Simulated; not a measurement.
# Cl6YCs2Na, r2SCAN: a self-consistent calculation at fixed positions

Program: an electronic-structure code (development build), plane waves with its own PAW datasets. The cell is a known structure type with other elements put in, at an estimated volume. It was generated, and needn't be a real material.

## Input

Lengths are in Å, energies in eV and positions fractional. Keys for the starting density, mixing and convergence are left out.

```yaml
crystal:
  lattice:
    - [0.0, 5.078533, 5.078533]
    - [5.078533, 0.0, 5.078533]
    - [5.078533, 5.078533, 0.0]
  atoms:
    - { symbol: Cl, position: [0.75, 0.25, 0.25] }
    - { symbol: Cl, position: [0.25, 0.75, 0.25] }
    - { symbol: Cl, position: [0.25, 0.75, 0.75] }
    - { symbol: Cl, position: [0.75, 0.25, 0.75] }
    - { symbol: Cl, position: [0.25, 0.25, 0.75] }
    - { symbol: Cl, position: [0.75, 0.75, 0.25] }
    - { symbol: "Y", position: [0.0, 0.0, 0.0] }
    - { symbol: Cs, position: [0.25, 0.25, 0.25] }
    - { symbol: Cs, position: [0.75, 0.75, 0.75] }
    - { symbol: Na, position: [0.5, 0.5, 0.5] }
kpoints:
  mp_grid: { grid: [3, 3, 3], shift: [0.0, 0.0, 0.0] }
magnetization:
  spin_polarized: false
scf:
  occupations: { method: fermi_dirac }
  lower_state_search: "off"
hamiltonian:
  pseudopotentials: { kind: paw }
  xc: r2scan
basis:
  ecutwfc: 500
```

## Result

- Free energy: -23245.3244 eV per cell, -2324.5324 eV per atom (its zero depends on the PAW datasets)
- Energy extrapolated to zero smearing: -23245.3244 eV per cell
- Valence electrons: 80
- k-points at the start of the run: 4
- Spin: not polarised

Electrons near each atom are the smooth valence density's integral over a sphere (radii in Å: Cl 1.28, Y 1.40, Cs 1.40, Na 1.40). The spheres may overlap, only waves up to 11 Å⁻¹ are summed, and the values aren't ionic charges.

| Atom | Electrons |
|---|---|
| Cl 1 | 6.31 |
| Cl 2 | 6.31 |
| Cl 3 | 6.31 |
| Cl 4 | 6.31 |
| Cl 5 | 6.31 |
| Cl 6 | 6.31 |
| Y 7 | 8.99 |
| Cs 8 | 6.69 |
| Cs 9 | 6.69 |
| Na 10 | 8.56 |

Long-wave Fourier components of the smooth valence density, as its integral over the cell times exp(-iG·r), in electrons:

| h k l | d, Å | Re | Im |
|---|---|---|---|
| 0 0 1 | 5.864 | 0.50 | 0.00 |
| 0 1 0 | 5.864 | 0.50 | 0.00 |
| 1 0 0 | 5.864 | 0.50 | 0.00 |
| 1 1 1 | 5.864 | 0.50 | 0.00 |
| 0 1 1 | 5.079 | 15.2 | 0.00 |
| 1 0 1 | 5.079 | 15.2 | 0.00 |
| 1 1 0 | 5.079 | 15.2 | 0.00 |
| 0 1 -1 | 3.591 | 12.6 | 0.00 |
| 1 0 -1 | 3.591 | 12.6 | 0.00 |
| 1 1 2 | 3.591 | 12.6 | 0.00 |
| 1 2 1 | 3.591 | 12.6 | 0.00 |
| 1 -1 0 | 3.591 | 12.6 | 0.00 |
| 2 1 1 | 3.591 | 12.6 | 0.00 |
| 0 1 2 | 3.062 | -1.38 | 0.00 |

This state isn't known to be the ground state.
